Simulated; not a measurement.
# ZrCs2Cl6, PBEsol: a self-consistent calculation at fixed positions

Program: an electronic-structure code (development build), plane waves with its own PAW datasets. The cell is disordered. It was generated, and needn't be a real material.

## Input

Lengths are in Å, energies in eV and positions fractional. Keys for the starting density, mixing and convergence are left out.

```yaml
crystal:
  lattice:
    - [7.142207, 0.801359, -0.121625]
    - [-0.471301, 5.900663, 0.218423]
    - [-0.903741, 0.546817, 6.748988]
  atoms:
    - { symbol: Zr, position: [0.467902, 0.05125, 0.750964] }
    - { symbol: Cs, position: [0.193245, 0.521983, 0.963886] }
    - { symbol: Cs, position: [0.841558, 0.916623, 0.275827] }
    - { symbol: Cl, position: [0.109485, 0.282482, 0.531183] }
    - { symbol: Cl, position: [0.435987, 0.601775, 0.564589] }
    - { symbol: Cl, position: [0.657288, 0.594503, 0.920204] }
    - { symbol: Cl, position: [0.585249, 0.400964, 0.318032] }
    - { symbol: Cl, position: [0.794206, 0.460368, 0.633005] }
    - { symbol: Cl, position: [0.359457, 0.066239, 0.31147] }
kpoints:
  mp_grid: { grid: [3, 3, 3], shift: [0.0, 0.5, 0.0] }
magnetization:
  spin_polarized: false
scf:
  occupations: { method: fermi_dirac }
  lower_state_search: "off"
hamiltonian:
  pseudopotentials: { kind: paw }
  xc: pbesol
basis:
  ecutwfc: 420
```

## Result

- Free energy: -21668.5317 eV per cell, -2407.6146 eV per atom (its zero depends on the PAW datasets)
- Energy extrapolated to zero smearing: -21668.3657 eV per cell
- Valence electrons: 72
- k-points at the start of the run: 14
- Spin: not polarised

Electrons near each atom are the smooth valence density's integral over a sphere (radii in Å: Zr 1.40, Cs 1.40, Cl 1.28). The spheres may overlap, only waves up to 11 Å⁻¹ are summed, and the values aren't ionic charges.

| Atom | Electrons |
|---|---|
| Zr 1 | 9.59 |
| Cs 2 | 6.69 |
| Cs 3 | 6.68 |
| Cl 4 | 6.12 |
| Cl 5 | 6.15 |
| Cl 6 | 6.15 |
| Cl 7 | 6.18 |
| Cl 8 | 6.16 |
| Cl 9 | 6.13 |

Long-wave Fourier components of the smooth valence density, as the integral over the cell of the density times exp(-iG·r), in electrons:

| h k l | d, Å | Re | Im |
|---|---|---|---|
| 1 0 0 | 7.109 | -15.5 | 0.33 |
| 0 0 1 | 6.705 | -9.77 | 4.30 |
| 0 1 0 | 5.868 | -7.94 | -5.03 |
| 1 0 -1 | 5.273 | -0.47 | 5.44 |
| 0 1 1 | 4.738 | -2.03 | 1.68 |
| 1 1 0 | 4.641 | -7.88 | -5.59 |
| 1 0 1 | 4.560 | 2.93 | -4.12 |
| 1 -1 0 | 4.419 | 2.99 | -4.07 |
| 0 1 -1 | 4.152 | -0.90 | 13.3 |
| 1 -1 -1 | 4.060 | -0.07 | 10.5 |
| 1 1 1 | 3.835 | 5.68 | -0.26 |
| 1 1 -1 | 3.797 | -9.51 | 14.0 |
| 2 0 0 | 3.555 | 1.25 | 1.46 |
| 1 -1 1 | 3.405 | -3.20 | -8.32 |

This state isn't known to be the ground state.
